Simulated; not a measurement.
# Na2Ta2Ge2O10, RPBE: a self-consistent calculation at fixed positions

Program: an electronic-structure code (development build), plane waves with its own PAW datasets. The cell is a known structure type with other elements put in, at an estimated volume, with no exact symmetry. It was generated, and needn't be a real material.

## Input

Lengths are in Å, energies in eV and positions fractional. Keys for the starting density, mixing and convergence are left out.

```yaml
crystal:
  lattice:
    - [3.49589961, 4.67843214, -0.00528743]
    - [3.52190116, -4.69838246, 0.08518303]
    - [3.11437359, 0.05909014, -6.90646163]
  atoms:
    - { symbol: Na, position: [0.316134, 0.665355, 0.251352] }
    - { symbol: Na, position: [0.678223, 0.32652, 0.74562] }
    - { symbol: Ta, position: [0.995359, 0.006128, 0.004767] }
    - { symbol: Ta, position: [0.014996, 0.996298, 0.500587] }
    - { symbol: Ge, position: [0.318855, 0.679982, 0.749809] }
    - { symbol: Ge, position: [0.685839, 0.327795, 0.240775] }
    - { symbol: O, position: [0.065627, 0.93574, 0.243772] }
    - { symbol: O, position: [0.936435, 0.063984, 0.748607] }
    - { symbol: O, position: [0.638438, 0.762312, 0.589412] }
    - { symbol: O, position: [0.238424, 0.365459, 0.919687] }
    - { symbol: O, position: [0.369766, 0.253013, 0.409937] }
    - { symbol: O, position: [0.7534, 0.63499, 0.090756] }
    - { symbol: O, position: [0.299511, 0.888934, 0.894764] }
    - { symbol: O, position: [0.101349, 0.696211, 0.61875] }
    - { symbol: O, position: [0.693969, 0.113492, 0.11213] }
    - { symbol: O, position: [0.899226, 0.304281, 0.384883] }
kpoints:
  mp_grid: { grid: [4, 4, 3], shift: [0.5, 0.5, 0.5] }
magnetization:
  spin_polarized: false
scf:
  occupations: { method: fermi_dirac, width: 0.0147 }
  lower_state_search: "off"
hamiltonian:
  pseudopotentials: { kind: paw }
  xc: rpbe
basis:
  ecutwfc: 420
```

## Result

- Free energy: -37172.4229 eV per cell, -2323.2764 eV per atom (its zero depends on the PAW datasets)
- Energy extrapolated to zero smearing: -37172.4229 eV per cell
- Valence electrons: 132
- k-points at the start of the run: 24
- Spin: not polarised

Electrons near each atom are the smooth valence density's integral over a sphere (radii in Å: Na 1.40, Ta 1.40, Ge 1.40, O 0.95). The spheres may overlap, only waves up to 11 Å⁻¹ are summed, and the values aren't ionic charges.

| Atom | Electrons |
|---|---|
| Na 1 | 8.22 |
| Na 2 | 8.21 |
| Ta 3 | 11.44 |
| Ta 4 | 11.39 |
| Ge 5 | 14.19 |
| Ge 6 | 14.40 |
| O 7 | 5.78 |
| O 8 | 5.76 |
| O 9 | 5.72 |
| O 10 | 5.71 |
| O 11 | 5.74 |
| O 12 | 5.75 |
| O 13 | 5.70 |
| O 14 | 5.74 |
| O 15 | 5.76 |
| O 16 | 5.67 |

Long-wave Fourier components of the smooth valence density, as its integral over the cell times exp(-iG·r), in electrons:

| h k l | d, Å | Re | Im |
|---|---|---|---|
| 0 0 1 | 6.941 | 1.13 | -0.72 |
| 0 1 0 | 5.335 | 9.39 | -0.16 |
| 1 0 0 | 5.271 | 12.0 | -0.52 |
| 1 0 1 | 5.117 | 12.4 | 0.64 |
| 0 1 1 | 5.095 | -13.4 | 0.11 |
| 1 -1 0 | 4.688 | -0.43 | -0.43 |
| 1 -1 1 | 3.920 | -13.0 | 0.11 |
| 1 -1 -1 | 3.850 | 11.7 | 1.35 |
| 0 1 -1 | 3.695 | 16.6 | -1.72 |
| 1 0 -1 | 3.644 | -15.5 | 0.96 |
| 1 1 1 | 3.501 | 0.68 | -0.25 |
| 1 0 2 | 3.494 | 37.3 | -1.21 |
| 0 0 2 | 3.470 | -17.6 | -2.82 |
| 0 1 2 | 3.462 | 36.5 | -1.08 |

This state isn't known to be the ground state.
